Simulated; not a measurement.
# Si2Cu2Lu2, a composed functional: a self-consistent calculation at fixed positions

Program: an electronic-structure code (development build), plane waves with its own PAW datasets. The cell is strained, with displaced atoms. It was generated, and needn't be a real material.

## Input

Lengths are in Å, energies in eV and positions fractional. Keys for the starting density, mixing and convergence are left out.

```yaml
crystal:
  lattice:
    - [2.112821, 3.670233, -0.008339]
    - [-2.034464, 3.624994, -0.014329]
    - [0.010211, -0.022309, 7.03288]
  atoms:
    - { symbol: Si, position: [0.37415, 0.250419, 0.744351] }
    - { symbol: Si, position: [0.709123, 0.640155, 0.250883] }
    - { symbol: Cu, position: [0.393772, 0.387953, 0.214762] }
    - { symbol: Cu, position: [0.664559, 0.632695, 0.732461] }
    - { symbol: Lu, position: [0.928145, 0.027895, 0.991172] }
    - { symbol: Lu, position: [0.031636, 0.001564, 0.504786] }
kpoints:
  mp_grid: { grid: [5, 5, 3], shift: [0.0, 0.0, 0.0] }
magnetization:
  spin_polarized: false
scf:
  occupations: { method: fermi_dirac, width: 0.0914 }
  lower_state_search: "off"
hamiltonian:
  pseudopotentials: { kind: paw }
  xc:
    exchange: { pbe: { weight: 1.0, kappa: 0.767, mu: 0.1651 } }
    correlation: { pbe: { weight: 1.0, beta: 0.0552 } }
basis:
  ecutwfc: 420
```

## Result

- Free energy: -43794.0644 eV per cell, -7299.0107 eV per atom (its zero depends on the PAW datasets)
- Energy extrapolated to zero smearing: -43794.0406 eV per cell
- Valence electrons: 96
- k-points at the start of the run: 38
- Spin: not polarised

Electrons near each atom are the smooth valence density's integral over a sphere (radii in Å: Si 1.40, Cu 1.40, Lu 1.40). The spheres may overlap, only waves up to 11 Å⁻¹ are summed, and the values aren't ionic charges.

| Atom | Electrons |
|---|---|
| Si 1 | 3.61 |
| Si 2 | 3.62 |
| Cu 3 | 18.91 |
| Cu 4 | 18.87 |
| Lu 5 | 22.99 |
| Lu 6 | 22.94 |

Long-wave Fourier components of the smooth valence density, as the integral over the cell of the density times exp(-iG·r), in electrons:

| h k l | d, Å | Re | Im |
|---|---|---|---|
| 0 0 1 | 7.033 | 1.82 | 2.29 |
| 1 1 0 | 3.647 | 33.2 | 1.43 |
| 1 0 0 | 3.639 | 13.6 | 8.83 |
| 0 1 0 | 3.572 | 13.9 | -2.44 |
| 0 0 2 | 3.516 | 4.81 | -9.23 |
| 1 1 -1 | 3.246 | -25.6 | 19.5 |
| 1 0 -1 | 3.232 | 16.8 | 3.23 |
| 1 0 1 | 3.231 | -23.2 | 12.6 |
| 1 1 1 | 3.229 | 27.4 | 7.39 |
| 0 1 -1 | 3.192 | 16.2 | -9.75 |
| 0 1 1 | 3.177 | -19.6 | -2.73 |
| 1 1 -2 | 2.539 | 29.7 | 1.23 |
| 1 0 -2 | 2.529 | 47.4 | -6.86 |
| 1 0 2 | 2.528 | 43.3 | 6.31 |

This state isn't known to be the ground state.
